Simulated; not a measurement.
# Cl2N2Ti2, r2SCAN: a self-consistent calculation at fixed positions

Program: an electronic-structure code (development build), plane waves with its own PAW datasets. The cell is strained, with displaced atoms. It was generated, and needn't be a real material.

## Input

Lengths are in Å, energies in eV and positions fractional. Keys for the starting density, mixing and convergence are left out.

```yaml
crystal:
  lattice:
    - [3.983917, -0.007803, 0.004255]
    - [-0.006457, 3.196351, 0.015682]
    - [0.008434, 0.03756, 7.924085]
  atoms:
    - { symbol: Cl, position: [0.998659, 0.97747, 0.313086] }
    - { symbol: Cl, position: [0.479262, 0.524456, 0.648933] }
    - { symbol: "N", position: [0.985588, 0.015229, 0.95395] }
    - { symbol: "N", position: [0.495921, 0.564754, 0.061663] }
    - { symbol: Ti, position: [0.002616, 0.448527, 0.100851] }
    - { symbol: Ti, position: [0.512345, 0.060385, 0.91701] }
kpoints:
  mp_grid: { grid: [5, 6, 3], shift: [0.0, 0.5, 0.0] }
magnetization:
  spin_polarized: false
scf:
  occupations: { method: fermi_dirac }
  lower_state_search: "off"
hamiltonian:
  pseudopotentials: { kind: paw }
  xc: r2scan
basis:
  ecutwfc: 500
```

## Result

- Free energy: -7955.2605 eV per cell, -1325.8767 eV per atom (its zero depends on the PAW datasets)
- Energy extrapolated to zero smearing: -7955.2604 eV per cell
- Valence electrons: 48
- k-points at the start of the run: 45
- Spin: not polarised

Electrons near each atom are the smooth valence density's integral over a sphere (radii in Å: Cl 1.28, N 1.02, Ti 1.40). The spheres may overlap, only waves up to 11 Å⁻¹ are summed, and the values aren't ionic charges.

| Atom | Electrons |
|---|---|
| Cl 1 | 6.33 |
| Cl 2 | 6.17 |
| N 3 | 5.10 |
| N 4 | 5.05 |
| Ti 5 | 11.87 |
| Ti 6 | 11.57 |

Long-wave Fourier components of the smooth valence density, as its integral over the cell times exp(-iG·r), in electrons:

| h k l | d, Å | Re | Im |
|---|---|---|---|
| 0 0 1 | 7.924 | 20.9 | -2.16 |
| 1 0 0 | 3.984 | 0.08 | 0.23 |
| 0 0 2 | 3.962 | 8.58 | -2.71 |
| 1 0 1 | 3.562 | 0.49 | -12.5 |
| 1 0 -1 | 3.556 | 0.59 | 14.5 |
| 0 1 0 | 3.196 | 0.11 | -3.02 |
| 0 1 1 | 2.974 | 1.93 | -0.26 |
| 0 1 -1 | 2.954 | 0.74 | -7.14 |
| 1 0 2 | 2.812 | -3.51 | -2.58 |
| 1 0 -2 | 2.806 | -1.10 | 3.70 |
| 0 0 3 | 2.641 | 6.72 | 1.88 |
| 0 1 2 | 2.499 | 1.81 | 16.5 |
| 1 -1 0 | 2.498 | -1.10 | 2.42 |
| 1 1 0 | 2.488 | -0.62 | 0.05 |

This state isn't known to be the ground state.
